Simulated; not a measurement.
# Er3In, PBE +U: a self-consistent calculation at fixed positions

Program: an electronic-structure code (development build), plane waves with its own PAW datasets. The cell is a known structure type with other elements put in, at an estimated volume. It was generated, and needn't be a real material.

## Input

Lengths are in Å, energies in eV and positions fractional. Keys for the starting density, mixing and convergence are left out.

```yaml
crystal:
  lattice:
    - [4.71613283, 0.0, 0.0]
    - [0.0, 4.71613283, 0.0]
    - [0.0, 0.0, 4.71613283]
  atoms:
    - { symbol: Er, position: [0.0, 0.5, 0.5], spin: 3.0 }
    - { symbol: Er, position: [0.5, 0.0, 0.5], spin: -3.0 }
    - { symbol: Er, position: [0.5, 0.5, 0.0], spin: 3.0 }
    - { symbol: In, position: [0.0, 0.0, 0.0] }
kpoints:
  mp_grid: { grid: [4, 4, 4], shift: [0.5, 0.5, 0.5] }
magnetization:
  spin_polarized: true
scf:
  occupations: { method: fermi_dirac }
hamiltonian:
  pseudopotentials: { kind: paw }
  xc: pbe
  hubbard:
    projectors: all-electron-ortho-atomic
    sites: [{ species: Er, l: f, u_eff: 4.71 }]
basis:
  ecutwfc: 420
```

## Result

- Free energy: -41858.4791 eV per cell, -10464.6198 eV per atom (its zero depends on the PAW datasets)
- Energy extrapolated to zero smearing: -41858.3678 eV per cell
- Valence electrons: 79
- k-points at the start of the run: 32 (the crystal's symmetry wasn't imposed)
- Spin: collinear
- Total spin moment of the cell: about 3.0 μB

Electrons near each atom are the smooth valence density's integral over a sphere (radii in Å: Er 1.40, In 1.40). The spheres may overlap, only waves up to 11 Å⁻¹ are summed, and the values aren't ionic charges. The spin moments are the program's own, from other spheres that don't overlap.

| Atom | Electrons | Spin moment, μB |
|---|---|---|
| Er 1 | 19.93 | 2.95 |
| Er 2 | 19.93 | -2.92 |
| Er 3 | 19.93 | 2.95 |
| In 4 | 11.60 | -0.01 |

Long-wave Fourier components of the smooth valence density, as its integral over the cell times exp(-iG·r), in electrons:

| h k l | d, Å | Re | Im |
|---|---|---|---|
| 0 0 1 | 4.716 | -7.78 | 0.00 |
| 0 1 0 | 4.716 | -7.78 | 0.00 |
| 1 0 0 | 4.716 | -7.78 | 0.00 |
| 0 1 1 | 3.335 | -6.98 | 0.00 |
| 0 1 -1 | 3.335 | -6.98 | 0.00 |
| 1 0 1 | 3.335 | -6.97 | 0.00 |
| 1 0 -1 | 3.335 | -6.98 | 0.00 |
| 1 1 0 | 3.335 | -6.97 | 0.00 |
| 1 -1 0 | 3.335 | -6.98 | 0.00 |
| 1 1 1 | 2.723 | 47.1 | 0.00 |
| 1 1 -1 | 2.723 | 47.1 | 0.00 |
| 1 -1 1 | 2.723 | 47.1 | 0.00 |
| 1 -1 -1 | 2.723 | 47.1 | 0.00 |
| 0 0 2 | 2.358 | 41.8 | 0.00 |

This state isn't known to be the ground state. An open f shell has many self-consistent states, and a run often ends in a higher one.
